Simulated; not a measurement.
# Cl4, a composed functional: a self-consistent calculation at fixed positions

Program: an electronic-structure code (development build), plane waves with its own PAW datasets. The cell is a known structure type with other elements put in, at an estimated volume. It was generated, and needn't be a real material.

## Input

Lengths are in Å, energies in eV and positions fractional. Keys for the starting density, mixing and convergence are left out.

```yaml
crystal:
  lattice:
    - [3.126787, 2.139153, 0.0]
    - [3.126787, -2.139153, 0.0]
    - [0.0, 0.0, -8.17952]
  atoms:
    - { symbol: Cl, position: [0.1361, 0.8639, 0.8895] }
    - { symbol: Cl, position: [0.3639, 0.6361, 0.3895] }
    - { symbol: Cl, position: [0.8639, 0.1361, 0.1105] }
    - { symbol: Cl, position: [0.6361, 0.3639, 0.6105] }
kpoints:
  mp_grid: { grid: [3, 3, 1], shift: [0, 0, 0] }
magnetization:
  spin_polarized: false
scf:
  occupations: { method: gaussian, width: 0.0282 }
hamiltonian:
  pseudopotentials: { kind: paw }
  xc:
    exchange: hjs_pbesol
    correlation: pbesol
    exx: { coeff: 0.286, omega: 0.209 }
basis:
  ecutwfc: 420
```

## Result

The hybrid ran on the mesh above. Its free energy and density were then corrected to a 5×5×3 mesh, by adding the change that a PBEsol run showed between the two meshes.

- Free energy: -4270.7862 eV per cell, -1067.6966 eV per atom (its zero depends on the PAW datasets)
- Valence electrons: 28
- k-points at the start of the run: 4
- Spin: not polarised

Electrons near each atom are the smooth valence density's integral over a sphere (radii in Å: Cl 1.28). The spheres may overlap, only waves up to 11 Å⁻¹ are summed, and the values aren't ionic charges.

| Atom | Electrons |
|---|---|
| Cl 1 | 6.05 |
| Cl 2 | 6.05 |
| Cl 3 | 6.05 |
| Cl 4 | 6.05 |

Long-wave Fourier components of the smooth valence density, as its integral over the cell times exp(-iG·r), in electrons:

| h k l | d, Å | Re | Im |
|---|---|---|---|
| 0 0 2 | 4.090 | 3.50 | 0.00 |
| 1 0 1 | 3.242 | 7.45 | 0.00 |
| 1 0 -1 | 3.242 | 7.45 | 0.00 |
| 0 1 1 | 3.242 | 7.45 | 0.00 |
| 0 1 -1 | 3.242 | 7.45 | 0.00 |
| 1 1 0 | 3.127 | 13.9 | 0.00 |
| 0 1 2 | 2.673 | -8.43 | 0.00 |
| 0 1 -2 | 2.673 | 8.43 | 0.00 |
| 1 0 2 | 2.673 | 8.43 | 0.00 |
| 1 0 -2 | 2.673 | -8.43 | 0.00 |
| 1 1 2 | 2.484 | 1.86 | 0.00 |
| 1 1 -2 | 2.484 | 1.86 | 0.00 |
| 0 1 3 | 2.158 | -2.70 | 0.00 |
| 0 1 -3 | 2.158 | -2.70 | 0.00 |

This state isn't known to be the ground state.
